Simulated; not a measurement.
# Si4Pd4Eu2, r2SCAN: a self-consistent calculation at fixed positions

Program: an electronic-structure code (development build), plane waves with its own PAW datasets. The cell is a known structure type with other elements put in, then strained and with its atoms displaced. It was generated, and needn't be a real material.

## Input

Lengths are in Å, energies in eV and positions fractional. Keys for the starting density, mixing and convergence are left out.

```yaml
crystal:
  lattice:
    - [0.0518, 5.048183, 3.304815]
    - [-0.062415, -5.014123, 3.251902]
    - [5.854722, 0.048201, -3.287777]
  atoms:
    - { symbol: Si, position: [0.693679, 0.808527, 0.261022] }
    - { symbol: Si, position: [0.048075, 0.436255, 0.247752] }
    - { symbol: Si, position: [0.305921, 0.202431, 0.755946] }
    - { symbol: Si, position: [0.972945, 0.561363, 0.760751] }
    - { symbol: Pd, position: [0.743291, 0.498762, 0.979432] }
    - { symbol: Pd, position: [0.99679, 0.758739, 0.508397] }
    - { symbol: Pd, position: [0.277466, 0.521163, 0.016864] }
    - { symbol: Pd, position: [0.012676, 0.255838, 0.505533] }
    - { symbol: Eu, position: [0.382819, 0.129129, 0.251791] }
    - { symbol: Eu, position: [0.630614, 0.870353, 0.752189] }
kpoints:
  mp_grid: { grid: [4, 4, 3], shift: [0.0, 0.5, 0.5] }
magnetization:
  spin_polarized: false
scf:
  occupations: { method: fermi_dirac }
  lower_state_search: standard
hamiltonian:
  pseudopotentials: { kind: paw }
  xc: r2scan
basis:
  ecutwfc: 500
```

## Result

- Free energy: -48051.0884 eV per cell, -4805.1088 eV per atom (its zero depends on the PAW datasets)
- Energy extrapolated to zero smearing: -48050.9110 eV per cell
- Valence electrons: 122
- k-points at the start of the run: 24
- Spin: not polarised

Electrons near each atom are the smooth valence density's integral over a sphere (radii in Å: Si 1.40, Pd 1.40, Eu 1.40). The spheres may overlap, only waves up to 11 Å⁻¹ are summed, and the values aren't ionic charges.

| Atom | Electrons |
|---|---|
| Si 1 | 3.93 |
| Si 2 | 3.66 |
| Si 3 | 3.97 |
| Si 4 | 3.93 |
| Pd 5 | 17.73 |
| Pd 6 | 17.76 |
| Pd 7 | 17.86 |
| Pd 8 | 17.84 |
| Eu 9 | 14.64 |
| Eu 10 | 14.63 |

Long-wave Fourier components of the smooth valence density, as its integral over the cell times exp(-iG·r), in electrons:

| h k l | d, Å | Re | Im |
|---|---|---|---|
| 0 0 1 | 5.848 | 0.00 | 1.77 |
| 1 -1 0 | 5.030 | 3.32 | 0.43 |
| 1 0 0 | 5.010 | 11.4 | -0.21 |
| 0 1 -1 | 4.981 | -14.1 | 2.50 |
| 1 0 -1 | 4.973 | -14.8 | -1.32 |
| 0 1 0 | 4.924 | -14.8 | 1.83 |
| 1 -1 1 | 3.857 | -15.8 | 1.13 |
| 1 -1 -1 | 3.772 | 14.2 | -0.91 |
| 1 1 -1 | 3.278 | 2.43 | -0.25 |
| 1 0 1 | 3.199 | -42.3 | 2.81 |
| 0 1 -2 | 3.197 | -36.5 | 1.81 |
| 1 0 -2 | 3.170 | 40.3 | 1.02 |
| 0 1 1 | 3.152 | -37.5 | 1.20 |
| 0 0 2 | 2.924 | 22.2 | -0.68 |

This state isn't known to be the ground state.
